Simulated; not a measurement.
# SC6O6, BLYP: a self-consistent calculation at fixed positions

Program: an electronic-structure code (development build), plane waves with its own PAW datasets. The system is an isolated atom, molecule or cluster in a periodic box.

## Input

Lengths are in Å, energies in eV and positions fractional. Keys for the starting density, mixing and convergence are left out.

```yaml
crystal:
  lattice:
    - [15.727644, 0.0, 0.0]
    - [0.0, 15.217614, 0.0]
    - [0.0, 0.0, 14.904993]
  atoms:
    - { symbol: S, position: [0.496833111, 0.493580461, 0.510740098] }
    - { symbol: C, position: [0.553957096, 0.587453149, 0.56173645] }
    - { symbol: O, position: [0.585430481, 0.646319796, 0.594271198] }
    - { symbol: C, position: [0.473401964, 0.570749027, 0.420525594] }
    - { symbol: O, position: [0.439841992, 0.611478408, 0.361098375] }
    - { symbol: C, position: [0.453228329, 0.395431093, 0.461363911] }
    - { symbol: O, position: [0.418155328, 0.353680204, 0.429032653] }
    - { symbol: C, position: [0.545049128, 0.4253066, 0.585733812] }
    - { symbol: O, position: [0.563093511, 0.38427133, 0.638901625] }
    - { symbol: C, position: [0.408469553, 0.517117305, 0.571922889] }
    - { symbol: O, position: [0.34221074, 0.536486403, 0.609785797] }
    - { symbol: C, position: [0.587554085, 0.480173837, 0.440306901] }
    - { symbol: O, position: [0.65778926, 0.466043252, 0.405784954] }
kpoints:
  mp_grid: { grid: [1, 1, 1], shift: [0.0, 0.0, 0.0] }
magnetization:
  spin_polarized: false
scf:
  occupations: { method: gaussian, width: 0.0143 }
  lower_state_search: "off"
hamiltonian:
  pseudopotentials: { kind: paw }
  xc: blyp
basis:
  ecutwfc: 420
```

## Result

- Free energy: -5810.6146 eV per cell, -446.9704 eV per atom (its zero depends on the PAW datasets)
- Energy extrapolated to zero smearing: -5810.6146 eV per cell
- Valence electrons: 66
- k-points at the start of the run: 1
- Spin: not polarised

Electrons near each atom are the smooth valence density's integral over a sphere (radii in Å: S 1.32, C 1.06, O 0.95). The spheres may overlap, only waves up to 11 Å⁻¹ are summed, and the values aren't ionic charges.

| Atom | Electrons |
|---|---|
| S 1 | 7.44 |
| C 2 | 5.01 |
| O 3 | 6.00 |
| C 4 | 4.69 |
| O 5 | 5.87 |
| C 6 | 6.03 |
| O 7 | 6.38 |
| C 8 | 5.66 |
| O 9 | 6.19 |
| C 10 | 4.76 |
| O 11 | 5.84 |
| C 12 | 4.60 |
| O 13 | 5.82 |

Long-wave Fourier components of the smooth valence density, as its integral over the cell times exp(-iG·r), in electrons:

| h k l | d, Å | Re | Im |
|---|---|---|---|
| 1 0 0 | 15.728 | -55.0 | 0.64 |
| 0 1 0 | 15.218 | -54.6 | -0.59 |
| 0 0 1 | 14.905 | -54.2 | 2.45 |
| 1 1 0 | 10.936 | 45.3 | 0.11 |
| 1 -1 0 | 10.936 | 44.6 | -1.13 |
| 1 0 1 | 10.819 | 45.1 | -2.49 |
| 1 0 -1 | 10.819 | 45.6 | 1.29 |
| 0 1 1 | 10.648 | 44.8 | -0.91 |
| 0 1 -1 | 10.648 | 45.4 | 3.01 |
| 1 1 1 | 8.817 | -39.3 | 0.98 |
| 1 1 -1 | 8.817 | -34.3 | -1.77 |
| 1 -1 1 | 8.817 | -39.0 | 3.20 |
| 1 -1 -1 | 8.817 | -36.9 | -0.04 |
| 2 0 0 | 7.864 | 29.6 | -1.02 |

This state isn't known to be the ground state.
